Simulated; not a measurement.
# SnBr2, r2SCAN: a self-consistent calculation at fixed positions

Program: an electronic-structure code (development build), plane waves with its own PAW datasets. The cell is a known structure type with other elements put in, at an estimated volume. It was generated, and needn't be a real material.

## Input

Lengths are in Å, energies in eV and positions fractional. Keys for the starting density, mixing and convergence are left out.

```yaml
crystal:
  lattice:
    - [1.953481, 3.383524, 0.0]
    - [-1.953481, 3.383524, 0.0]
    - [0.0, 0.0, 6.42331]
  atoms:
    - { symbol: Sn, position: [0.0, 0.0, 0.0] }
    - { symbol: Br, position: [0.33333, 0.33334, 0.25] }
    - { symbol: Br, position: [0.66667, 0.66666, 0.75] }
kpoints:
  mp_grid: { grid: [5, 5, 3], shift: [0.0, 0.0, 0.0] }
magnetization:
  spin_polarized: false
scf:
  occupations: { method: methfessel_paxton, width: 0.1526 }
  lower_state_search: "off"
hamiltonian:
  pseudopotentials: { kind: paw }
  xc: r2scan
basis:
  ecutwfc: 500
```

## Result

- Free energy: -11625.9143 eV per cell, -3875.3048 eV per atom (its zero depends on the PAW datasets)
- Energy extrapolated to zero smearing: -11625.9143 eV per cell
- Valence electrons: 28
- k-points at the start of the run: 12
- Spin: not polarised

Electrons near each atom are the smooth valence density's integral over a sphere (radii in Å: Sn 1.40, Br 1.40). The spheres may overlap, only waves up to 11 Å⁻¹ are summed, and the values aren't ionic charges.

| Atom | Electrons |
|---|---|
| Sn 1 | 12.20 |
| Br 2 | 6.18 |
| Br 3 | 6.18 |

Long-wave Fourier components of the smooth valence density, as the integral over the cell of the density times exp(-iG·r), in electrons:

| h k l | d, Å | Re | Im |
|---|---|---|---|
| 0 0 1 | 6.423 | 12.0 | 0.00 |
| 0 1 0 | 3.384 | 5.41 | 0.00 |
| 1 0 0 | 3.384 | 5.41 | 0.00 |
| 1 1 0 | 3.384 | 5.41 | 0.00 |
| 0 0 2 | 3.212 | 2.16 | 0.00 |
| 0 1 1 | 2.994 | 3.15 | 0.00 |
| 0 1 -1 | 2.994 | 13.1 | 0.00 |
| 1 0 1 | 2.994 | 3.15 | 0.00 |
| 1 0 -1 | 2.994 | 13.1 | 0.00 |
| 1 1 1 | 2.994 | 13.1 | 0.00 |
| 1 1 -1 | 2.994 | 3.15 | 0.00 |
| 0 1 2 | 2.329 | 7.79 | 0.00 |
| 0 1 -2 | 2.329 | 8.03 | 0.00 |
| 1 0 2 | 2.329 | 7.79 | 0.00 |

This state isn't known to be the ground state.
